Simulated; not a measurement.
# Re2Tm2O12Ba4, LDA: a self-consistent calculation at fixed positions

Program: an electronic-structure code (development build), plane waves with its own PAW datasets. The cell is a slab in vacuum. It was generated, and needn't be a real material.

## Input

Lengths are in Å, energies in eV and positions fractional. Keys for the starting density, mixing and convergence are left out.

```yaml
crystal:
  lattice:
    - [5.9583, 0.0, 0.0]
    - [3.039448, 5.28684, 0.0]
    - [0.0, 0.0, 21.93028]
  atoms:
    - { symbol: Re, position: [0.152945, 0.088098, 0.093492] }
    - { symbol: Re, position: [0.430117, 0.430199, 0.317522] }
    - { symbol: Tm, position: [0.768513, 0.778795, 0.197937] }
    - { symbol: Tm, position: [0.128757, 0.139593, 0.438769] }
    - { symbol: O, position: [0.401427, 0.978301, 0.147359] }
    - { symbol: O, position: [0.737863, 0.313576, 0.390196] }
    - { symbol: O, position: [0.298417, 0.258939, 0.037767] }
    - { symbol: O, position: [0.577912, 0.634615, 0.266407] }
    - { symbol: O, position: [0.829634, 0.248612, 0.047209] }
    - { symbol: O, position: [0.155666, 0.672019, 0.256781] }
    - { symbol: O, position: [0.016192, 0.910332, 0.152029] }
    - { symbol: O, position: [0.290465, 0.313725, 0.373347] }
    - { symbol: O, position: [0.921788, 0.467092, 0.135496] }
    - { symbol: O, position: [0.294083, 0.781699, 0.364895] }
    - { symbol: O, position: [0.276366, 0.815762, 0.027705] }
    - { symbol: O, position: [0.632172, 0.143059, 0.258772] }
    - { symbol: Ba, position: [0.456108, 0.449526, 0.146941] }
    - { symbol: Ba, position: [0.792992, 0.795828, 0.383176] }
    - { symbol: Ba, position: [0.780216, 0.720044, 0.033581] }
    - { symbol: Ba, position: [0.099289, 0.138528, 0.261614] }
kpoints:
  mp_grid: { grid: [4, 4, 1], shift: [0.0, 0.5, 0.0] }
magnetization:
  spin_polarized: false
scf:
  occupations: { method: fermi_dirac }
  lower_state_search: "off"
hamiltonian:
  pseudopotentials: { kind: paw }
  xc: lda
basis:
  ecutwfc: 420
```

## Result

- Free energy: -76371.3014 eV per cell, -3818.5651 eV per atom (its zero depends on the PAW datasets)
- Energy extrapolated to zero smearing: -76370.8260 eV per cell
- Valence electrons: 188
- k-points at the start of the run: 8
- Spin: not polarised

Electrons near each atom are the smooth valence density's integral over a sphere (radii in Å: Re 1.40, Tm 1.40, O 0.95, Ba 1.40). The spheres may overlap, only waves up to 11 Å⁻¹ are summed, and the values aren't ionic charges.

| Atom | Electrons |
|---|---|
| Re 1 | 14.26 |
| Re 2 | 13.92 |
| Tm 3 | 21.13 |
| Tm 4 | 20.94 |
| O 5 | 5.83 |
| O 6 | 5.50 |
| O 7 | 5.48 |
| O 8 | 5.56 |
| O 9 | 5.56 |
| O 10 | 5.55 |
| O 11 | 5.61 |
| O 12 | 5.72 |
| O 13 | 5.62 |
| O 14 | 5.52 |
| O 15 | 5.47 |
| O 16 | 5.59 |
| Ba 17 | 7.35 |
| Ba 18 | 7.30 |
| Ba 19 | 7.32 |
| Ba 20 | 7.35 |

Long-wave Fourier components of the smooth valence density, as its integral over the cell times exp(-iG·r), in electrons:

| h k l | d, Å | Re | Im |
|---|---|---|---|
| 0 0 1 | 21.930 | 14.5 | -127 |
| 0 0 2 | 10.965 | -13.8 | -7.74 |
| 0 0 3 | 7.310 | 2.31 | -36.3 |
| 0 0 4 | 5.483 | -10.5 | 7.22 |
| 0 1 0 | 5.287 | 14.5 | -4.87 |
| 1 1 0 | 5.216 | -6.98 | -20.4 |
| 1 0 0 | 5.165 | 10.9 | -12.3 |
| 0 1 1 | 5.140 | 8.30 | 13.4 |
| 0 1 -1 | 5.140 | -3.09 | 20.5 |
| 1 1 1 | 5.075 | -9.84 | 4.87 |
| 1 1 -1 | 5.075 | -6.53 | -3.51 |
| 1 0 1 | 5.028 | 0.23 | 10.4 |
| 1 0 -1 | 5.028 | 0.83 | 10.4 |
| 0 1 2 | 4.762 | 32.8 | -35.5 |

This state isn't known to be the ground state.
